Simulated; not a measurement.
# Zr2N2Br2, a composed functional: a self-consistent calculation at fixed positions

Program: an electronic-structure code (development build), plane waves with its own PAW datasets. The cell is strained, with displaced atoms. It was generated, and needn't be a real material.

## Input

Lengths are in Å, energies in eV and positions fractional. Keys for the starting density, mixing and convergence are left out.

```yaml
crystal:
  lattice:
    - [4.071189, -0.015182, -0.005534]
    - [-0.013209, 3.507169, 0.055261]
    - [-0.011698, 0.134272, 8.533913]
  atoms:
    - { symbol: Zr, position: [0.991141, 0.509075, 0.089084] }
    - { symbol: Zr, position: [0.498565, 0.999622, 0.906035] }
    - { symbol: "N", position: [0.990643, 0.991036, 0.960412] }
    - { symbol: "N", position: [0.492976, 0.516698, 0.033368] }
    - { symbol: Br, position: [0.001573, 0.993196, 0.358355] }
    - { symbol: Br, position: [0.503254, 0.490202, 0.649994] }
kpoints:
  mp_grid: { grid: [5, 5, 2], shift: [0.0, 0.0, 0.0] }
magnetization:
  spin_polarized: false
scf:
  occupations: { method: fermi_dirac }
  lower_state_search: "off"
hamiltonian:
  pseudopotentials: { kind: paw }
  xc: { exchange: r2scan, correlation: pbe }
basis:
  ecutwfc: 500
```

## Result

- Free energy: -14754.5557 eV per cell, -2459.0926 eV per atom (its zero depends on the PAW datasets)
- Energy extrapolated to zero smearing: -14754.5557 eV per cell
- Valence electrons: 48
- k-points at the start of the run: 26
- Spin: not polarised

Electrons near each atom are the smooth valence density's integral over a sphere (radii in Å: Zr 1.40, N 1.02, Br 1.40). The spheres may overlap, only waves up to 11 Å⁻¹ are summed, and the values aren't ionic charges.

| Atom | Electrons |
|---|---|
| Zr 1 | 10.45 |
| Zr 2 | 10.51 |
| N 3 | 5.23 |
| N 4 | 5.23 |
| Br 5 | 6.12 |
| Br 6 | 6.15 |

Long-wave Fourier components of the smooth valence density, as its integral over the cell times exp(-iG·r), in electrons:

| h k l | d, Å | Re | Im |
|---|---|---|---|
| 0 0 1 | 8.531 | 19.6 | 0.65 |
| 0 0 2 | 4.265 | 11.9 | 0.67 |
| 1 0 0 | 4.071 | -0.03 | 0.48 |
| 1 0 -1 | 3.678 | -0.15 | 12.4 |
| 1 0 1 | 3.671 | -0.06 | -11.8 |
| 0 1 0 | 3.506 | 0.04 | 0.97 |
| 0 1 1 | 3.279 | 0.25 | 4.22 |
| 0 1 -1 | 3.207 | -0.74 | -2.30 |
| 1 0 -2 | 2.949 | 0.23 | 2.28 |
| 1 0 2 | 2.941 | 0.72 | -1.97 |
| 0 0 3 | 2.844 | 8.67 | -0.16 |
| 0 1 2 | 2.751 | -0.08 | 17.9 |
| 0 1 -2 | 2.667 | -0.23 | -15.7 |
| 1 -1 0 | 2.666 | 0.73 | -0.42 |

This state isn't known to be the ground state.
